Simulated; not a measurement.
# Ag2Be4, PBE: a self-consistent calculation at fixed positions

Program: an electronic-structure code (development build), plane waves with its own PAW datasets. The cell is strained, with displaced atoms. It was generated, and needn't be a real material.

## Input

Lengths are in Å, energies in eV and positions fractional. Keys for the starting density, mixing and convergence are left out.

```yaml
crystal:
  lattice:
    - [0.080611, 3.06685, 3.049376]
    - [3.062901, 0.06441, 3.065577]
    - [3.146771, 3.166921, -0.01946]
  atoms:
    - { symbol: Ag, position: [0.999263, 0.977592, 0.953776] }
    - { symbol: Ag, position: [0.232329, 0.300406, 0.199665] }
    - { symbol: Be, position: [0.61874, 0.651235, 0.609415] }
    - { symbol: Be, position: [0.074007, 0.682777, 0.603499] }
    - { symbol: Be, position: [0.56953, 0.624904, 0.122338] }
    - { symbol: Be, position: [0.617191, 0.100348, 0.622642] }
kpoints:
  mp_grid: { grid: [5, 5, 5], shift: [0.0, 0.5, 0.5] }
magnetization:
  spin_polarized: false
scf:
  occupations: { method: fermi_dirac }
  lower_state_search: "off"
hamiltonian:
  pseudopotentials: { kind: paw }
  xc: pbe
basis:
  ecutwfc: 420
```

## Result

- Free energy: -15550.3540 eV per cell, -2591.7257 eV per atom (its zero depends on the PAW datasets)
- Energy extrapolated to zero smearing: -15550.3385 eV per cell
- Valence electrons: 46
- k-points at the start of the run: 63
- Spin: not polarised

Electrons near each atom are the smooth valence density's integral over a sphere (radii in Å: Ag 1.40, Be 1.31). The spheres may overlap, only waves up to 11 Å⁻¹ are summed, and the values aren't ionic charges.

| Atom | Electrons |
|---|---|
| Ag 1 | 18.66 |
| Ag 2 | 18.61 |
| Be 3 | 2.50 |
| Be 4 | 2.56 |
| Be 5 | 2.44 |
| Be 6 | 2.49 |

Long-wave Fourier components of the smooth valence density, as its integral over the cell times exp(-iG·r), in electrons:

| h k l | d, Å | Re | Im |
|---|---|---|---|
| 0 0 1 | 3.625 | 16.5 | -8.22 |
| 1 1 1 | 3.595 | 10.5 | 18.3 |
| 0 1 0 | 3.496 | 8.67 | -9.59 |
| 1 0 0 | 3.471 | 14.1 | -12.5 |
| 1 0 1 | 3.081 | 0.12 | -1.72 |
| 1 1 0 | 3.067 | 0.14 | 4.55 |
| 0 1 1 | 3.061 | -1.57 | 5.36 |
| 1 1 2 | 2.232 | 15.9 | 10.3 |
| 0 1 -1 | 2.186 | 16.8 | -7.10 |
| 1 0 -1 | 2.167 | 17.9 | -4.60 |
| 1 2 1 | 2.166 | 16.8 | 3.11 |
| 2 1 1 | 2.161 | 17.3 | 6.03 |
| 1 -1 0 | 2.116 | 17.1 | 2.54 |
| 1 0 2 | 1.890 | 1.24 | 9.80 |

This state isn't known to be the ground state.
